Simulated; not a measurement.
# Au3K2, HSE06: a self-consistent calculation at fixed positions

Program: an electronic-structure code (development build), plane waves with its own PAW datasets. The cell matches entry 7209415 of the Crystallography Open Database, at 1.034 times its volume per atom.

## Input

Lengths are in Å, energies in eV and positions fractional. Keys for the starting density, mixing and convergence are left out.

```yaml
crystal:
  lattice:
    - [0.0, 5.607565, 0.0]
    - [4.92965, 0.0, 0.0]
    - [2.464825, 2.803783, -5.058073]
  atoms:
    - { symbol: Au, position: [0.0, 0.0, 0.0] }
    - { symbol: Au, position: [0.2536, 0.5, 0.0] }
    - { symbol: Au, position: [0.7464, 0.5, 0.0] }
    - { symbol: K, position: [0.697, 0.197, 0.606] }
    - { symbol: K, position: [0.303, 0.803, 0.394] }
kpoints:
  mp_grid: { grid: [2, 3, 2], shift: [0, 0, 0] }
magnetization:
  spin_polarized: false
scf:
  occupations: { method: gaussian, width: 0.0798 }
hamiltonian:
  pseudopotentials: { kind: paw }
  xc: hse06
basis:
  ecutwfc: 420
```

## Result

The hybrid ran on the mesh above. Its free energy and density were then corrected to a 4×4×4 mesh, by adding the change that a PBE run showed between the two meshes.

- Free energy: -42535.5370 eV per cell, -8507.1074 eV per atom (its zero depends on the PAW datasets)
- Valence electrons: 75
- k-points at the start of the run: 6
- Spin: not polarised

Electrons near each atom are the smooth valence density's integral over a sphere (radii in Å: Au 1.40, K 1.40). The spheres may overlap, only waves up to 11 Å⁻¹ are summed, and the values aren't ionic charges.

| Atom | Electrons |
|---|---|
| Au 1 | 17.81 |
| Au 2 | 17.83 |
| Au 3 | 17.83 |
| K 4 | 7.84 |
| K 5 | 7.84 |

Long-wave Fourier components of the smooth valence density, as its integral over the cell times exp(-iG·r), in electrons:

| h k l | d, Å | Re | Im |
|---|---|---|---|
| 0 0 1 | 5.058 | 37.0 | 0.00 |
| 1 0 0 | 4.904 | 10.5 | 0.00 |
| 1 0 1 | 4.904 | 10.5 | 0.00 |
| 0 1 0 | 4.431 | -10.8 | 0.00 |
| 0 1 1 | 4.431 | -10.8 | 0.00 |
| 1 1 1 | 3.702 | 2.54 | 0.00 |
| 1 -1 0 | 3.702 | 2.54 | 0.00 |
| 1 1 0 | 2.988 | 20.2 | 0.00 |
| 1 1 2 | 2.988 | 20.2 | 0.00 |
| 1 -1 1 | 2.988 | 20.2 | 0.00 |
| 1 -1 -1 | 2.988 | 20.2 | 0.00 |
| 1 0 2 | 2.890 | 19.0 | 0.00 |
| 1 0 -1 | 2.890 | 19.0 | 0.00 |
| 2 0 1 | 2.804 | -1.44 | 0.00 |

This state isn't known to be the ground state.
